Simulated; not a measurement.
# Sn18, r2SCAN: a self-consistent calculation at fixed positions

Program: an electronic-structure code (development build), plane waves with its own PAW datasets. The cell is a slab in vacuum. It was generated, and needn't be a real material.

## Input

Lengths are in Å, energies in eV and positions fractional. Keys for the starting density, mixing and convergence are left out.

```yaml
crystal:
  lattice:
    - [7.185537, 0.0, 0.0]
    - [-0.012253, 4.064942, 0.0]
    - [0.0, 0.0, 28.13256753]
  atoms:
    - { symbol: Sn, position: [0.764118, 0.467373, 0.39119741] }
    - { symbol: Sn, position: [0.276141, 0.507084, 0.61896712] }
    - { symbol: Sn, position: [0.303822, 0.451693, 0.34422201] }
    - { symbol: Sn, position: [0.737004, 0.431757, 0.56435496] }
    - { symbol: Sn, position: [0.145898, 0.583399, 0.46898288] }
    - { symbol: Sn, position: [0.614392, 0.545561, 0.69785907] }
    - { symbol: Sn, position: [0.951914, 0.979408, 0.30214093] }
    - { symbol: Sn, position: [0.441648, 0.968596, 0.53507903] }
    - { symbol: Sn, position: [0.395248, 0.034256, 0.42722679] }
    - { symbol: Sn, position: [0.908287, 0.050066, 0.62843076] }
    - { symbol: Sn, position: [0.807886, 0.001503, 0.47657891] }
    - { symbol: Sn, position: [0.346574, 0.007028, 0.691731] }
    - { symbol: Sn, position: [0.579554, 0.519635, 0.47304649] }
    - { symbol: Sn, position: [0.032474, 0.442885, 0.6921663] }
    - { symbol: Sn, position: [0.581562, 0.979687, 0.32656752] }
    - { symbol: Sn, position: [0.044454, 0.932622, 0.54225843] }
    - { symbol: Sn, position: [0.109147, 0.984671, 0.3972593] }
    - { symbol: Sn, position: [0.579104, 0.981997, 0.62145076] }
kpoints:
  mp_grid: { grid: [3, 5, 1], shift: [0.5, 0.5, 0.0] }
magnetization:
  spin_polarized: false
scf:
  occupations: { method: fermi_dirac, width: 0.0139 }
  lower_state_search: "off"
hamiltonian:
  pseudopotentials: { kind: paw }
  xc: r2scan
efield:
  axis: 3
  dipole_correction: true
  amplitude: -0.175
basis:
  ecutwfc: 500
```

## Result

- Free energy: -108672.8781 eV per cell, -6037.3821 eV per atom (its zero depends on the PAW datasets)
- Energy extrapolated to zero smearing: -108672.8753 eV per cell
- Valence electrons: 252
- k-points at the start of the run: 8
- Spin: not polarised

Electrons near each atom are the smooth valence density's integral over a sphere (radii in Å: Sn 1.40). The spheres may overlap, only waves up to 11 Å⁻¹ are summed, and the values aren't ionic charges.

| Atom | Electrons |
|---|---|
| Sn 1 | 12.34 |
| Sn 2 | 12.42 |
| Sn 3 | 12.33 |
| Sn 4 | 12.57 |
| Sn 5 | 12.56 |
| Sn 6 | 12.35 |
| Sn 7 | 12.15 |
| Sn 8 | 12.55 |
| Sn 9 | 12.87 |
| Sn 10 | 12.79 |
| Sn 11 | 12.71 |
| Sn 12 | 12.52 |
| Sn 13 | 12.83 |
| Sn 14 | 12.43 |
| Sn 15 | 12.35 |
| Sn 16 | 12.63 |
| Sn 17 | 12.84 |
| Sn 18 | 12.91 |

Long-wave Fourier components of the smooth valence density, as its integral over the cell times exp(-iG·r), in electrons:

| h k l | d, Å | Re | Im |
|---|---|---|---|
| 0 0 1 | 28.133 | -178 | 13.1 |
| 0 0 2 | 14.066 | 32.9 | -6.82 |
| 0 0 3 | 9.377 | 47.2 | -10.5 |
| 1 0 0 | 7.186 | -8.61 | 3.06 |
| 0 0 4 | 7.033 | -23.9 | 16.5 |
| 1 0 1 | 6.962 | 7.01 | -9.28 |
| 1 0 -1 | 6.962 | 6.64 | 2.43 |
| 1 0 2 | 6.399 | 3.42 | 6.85 |
| 1 0 -2 | 6.399 | -7.77 | 2.80 |
| 1 0 3 | 5.704 | -15.3 | -1.64 |
| 1 0 -3 | 5.704 | 10.4 | -11.6 |
| 0 0 5 | 5.627 | -25.2 | -7.19 |
| 1 0 4 | 5.026 | 14.6 | 2.77 |
| 1 0 -4 | 5.026 | -9.33 | 9.46 |

This state isn't known to be the ground state.
